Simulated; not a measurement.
# Al2Pb2Cl2O8, r2SCAN: a self-consistent calculation at fixed positions

Program: an electronic-structure code (development build), plane waves with its own PAW datasets. The cell is a known structure type with other elements put in, at an estimated volume. It was generated, and needn't be a real material.

## Input

Lengths are in Å, energies in eV and positions fractional. Keys for the starting density, mixing and convergence are left out.

```yaml
crystal:
  lattice:
    - [5.700094, 0.0, 0.0]
    - [0.0, 9.472292, 0.0]
    - [0.0, 0.0, 4.481398]
  atoms:
    - { symbol: Al, position: [0.0, 0.13176, 0.24821] }
    - { symbol: Al, position: [0.5, 0.86824, 0.74821] }
    - { symbol: Pb, position: [0.5, 0.32266, 0.7156] }
    - { symbol: Pb, position: [0.0, 0.67734, 0.2156] }
    - { symbol: Cl, position: [0.5, 0.5359, 0.1625] }
    - { symbol: Cl, position: [0.0, 0.4641, 0.6625] }
    - { symbol: O, position: [0.0, 0.9567, 0.143] }
    - { symbol: O, position: [0.5, 0.0433, 0.643] }
    - { symbol: O, position: [0.2526, 0.2225, 0.139] }
    - { symbol: O, position: [0.2474, 0.7775, 0.639] }
    - { symbol: O, position: [0.7474, 0.2225, 0.139] }
    - { symbol: O, position: [0.7526, 0.7775, 0.639] }
    - { symbol: O, position: [0.0, 0.133, 0.622] }
    - { symbol: O, position: [0.5, 0.867, 0.122] }
kpoints:
  mp_grid: { grid: [3, 2, 4], shift: [0.5, 0.5, 0.0] }
magnetization:
  spin_polarized: false
scf:
  occupations: { method: cold, width: 0.0912 }
  lower_state_search: "off"
hamiltonian:
  pseudopotentials: { kind: paw }
  xc: r2scan
basis:
  ecutwfc: 500
```

## Result

- Free energy: -31624.5099 eV per cell, -2258.8936 eV per atom (its zero depends on the PAW datasets)
- Energy extrapolated to zero smearing: -31624.5037 eV per cell
- Valence electrons: 96
- k-points at the start of the run: 6
- Spin: not polarised

Electrons near each atom are the smooth valence density's integral over a sphere (radii in Å: Al 1.40, Pb 1.40, Cl 1.28, O 0.95). The spheres may overlap, only waves up to 11 Å⁻¹ are summed, and the values aren't ionic charges.

| Atom | Electrons |
|---|---|
| Al 1 | 4.89 |
| Al 2 | 4.89 |
| Pb 3 | 11.63 |
| Pb 4 | 11.63 |
| Cl 5 | 6.13 |
| Cl 6 | 6.13 |
| O 7 | 5.45 |
| O 8 | 5.45 |
| O 9 | 5.49 |
| O 10 | 5.49 |
| O 11 | 5.49 |
| O 12 | 5.49 |
| O 13 | 5.46 |
| O 14 | 5.46 |

Long-wave Fourier components of the smooth valence density, as its integral over the cell times exp(-iG·r), in electrons:

| h k l | d, Å | Re | Im |
|---|---|---|---|
| 0 1 0 | 9.472 | 2.49 | 0.00 |
| 1 1 0 | 4.884 | 0.00 | 9.48 |
| 1 -1 0 | 4.884 | 0.00 | -9.48 |
| 0 2 0 | 4.736 | -15.3 | 0.00 |
| 0 1 1 | 4.051 | 8.55 | -1.13 |
| 0 1 -1 | 4.051 | -8.55 | -1.13 |
| 1 2 0 | 3.643 | 0.00 | -16.3 |
| 1 -2 0 | 3.643 | 0.00 | 16.3 |
| 1 0 1 | 3.523 | -1.91 | -11.5 |
| 1 0 -1 | 3.523 | -1.91 | 11.5 |
| 1 1 1 | 3.302 | 3.52 | -3.09 |
| 1 1 -1 | 3.302 | 3.52 | 3.09 |
| 1 -1 1 | 3.302 | 3.52 | -3.09 |
| 1 -1 -1 | 3.302 | 3.52 | 3.09 |

This state isn't known to be the ground state.
